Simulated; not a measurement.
# Cd2Se4O10, PBE: a self-consistent calculation at fixed positions

Program: an electronic-structure code (development build), plane waves with its own PAW datasets. The cell is strained, with displaced atoms. It was generated, and needn't be a real material.

## Input

Lengths are in Å, energies in eV and positions fractional. Keys for the starting density, mixing and convergence are left out.

```yaml
crystal:
  lattice:
    - [4.078554, 5.675673, 0.049079]
    - [3.972152, -5.600244, 0.062721]
    - [2.89015, 0.034086, -5.143975]
  atoms:
    - { symbol: Cd, position: [0.593882, 0.410906, 0.773101] }
    - { symbol: Cd, position: [0.398239, 0.588371, 0.258985] }
    - { symbol: Se, position: [0.268508, 0.975377, 0.411608] }
    - { symbol: Se, position: [0.01138, 0.714533, 0.094644] }
    - { symbol: Se, position: [0.711363, 0.993979, 0.615094] }
    - { symbol: Se, position: [0.99589, 0.274, 0.902099] }
    - { symbol: O, position: [0.482895, 0.905296, 0.295533] }
    - { symbol: O, position: [0.094084, 0.517967, 0.227168] }
    - { symbol: O, position: [0.549914, 0.102065, 0.716665] }
    - { symbol: O, position: [0.920789, 0.497307, 0.785111] }
    - { symbol: O, position: [0.416543, 0.27056, 0.210425] }
    - { symbol: O, position: [0.723302, 0.574061, 0.321312] }
    - { symbol: O, position: [0.582954, 0.742204, 0.813047] }
    - { symbol: O, position: [0.301765, 0.402989, 0.690463] }
    - { symbol: O, position: [0.084455, 0.925103, 0.253814] }
    - { symbol: O, position: [0.892231, 0.069108, 0.761356] }
kpoints:
  mp_grid: { grid: [3, 3, 4], shift: [0.0, 0.5, 0.5] }
magnetization:
  spin_polarized: false
scf:
  occupations: { method: fermi_dirac }
  lower_state_search: "off"
hamiltonian:
  pseudopotentials: { kind: paw }
  xc: pbe
basis:
  ecutwfc: 420
```

## Result

- Free energy: -44046.7627 eV per cell, -2752.9227 eV per atom (its zero depends on the PAW datasets)
- Energy extrapolated to zero smearing: -44046.7627 eV per cell
- Valence electrons: 164
- k-points at the start of the run: 18
- Spin: not polarised

Electrons near each atom are the smooth valence density's integral over a sphere (radii in Å: Cd 1.40, Se 1.40, O 0.95). The spheres may overlap, only waves up to 11 Å⁻¹ are summed, and the values aren't ionic charges.

| Atom | Electrons |
|---|---|
| Cd 1 | 18.73 |
| Cd 2 | 18.77 |
| Se 3 | 16.08 |
| Se 4 | 15.79 |
| Se 5 | 17.54 |
| Se 6 | 15.49 |
| O 7 | 5.69 |
| O 8 | 5.71 |
| O 9 | 5.87 |
| O 10 | 5.62 |
| O 11 | 5.66 |
| O 12 | 5.61 |
| O 13 | 5.92 |
| O 14 | 5.59 |
| O 15 | 5.70 |
| O 16 | 5.78 |

Long-wave Fourier components of the smooth valence density, as its integral over the cell times exp(-iG·r), in electrons:

| h k l | d, Å | Re | Im |
|---|---|---|---|
| 1 0 0 | 6.033 | -10.7 | -0.09 |
| 0 1 0 | 5.951 | -10.0 | 2.21 |
| 1 -1 0 | 5.637 | 0.19 | 1.07 |
| 0 0 1 | 5.184 | 0.68 | 1.76 |
| 1 0 1 | 5.094 | -18.1 | 0.97 |
| 0 1 1 | 5.032 | 12.8 | -0.10 |
| 1 1 1 | 3.920 | -1.01 | -1.10 |
| 1 -1 1 | 3.821 | -13.2 | 0.72 |
| 1 -1 -1 | 3.810 | 13.8 | -1.62 |
| 1 1 0 | 3.536 | 11.7 | 3.03 |
| 2 -1 0 | 3.340 | -21.1 | -2.91 |
| 1 0 -1 | 3.318 | 60.6 | 4.46 |
| 0 1 -1 | 3.308 | -56.2 | -5.67 |
| 1 -2 0 | 3.298 | -19.6 | 6.20 |

This state isn't known to be the ground state.
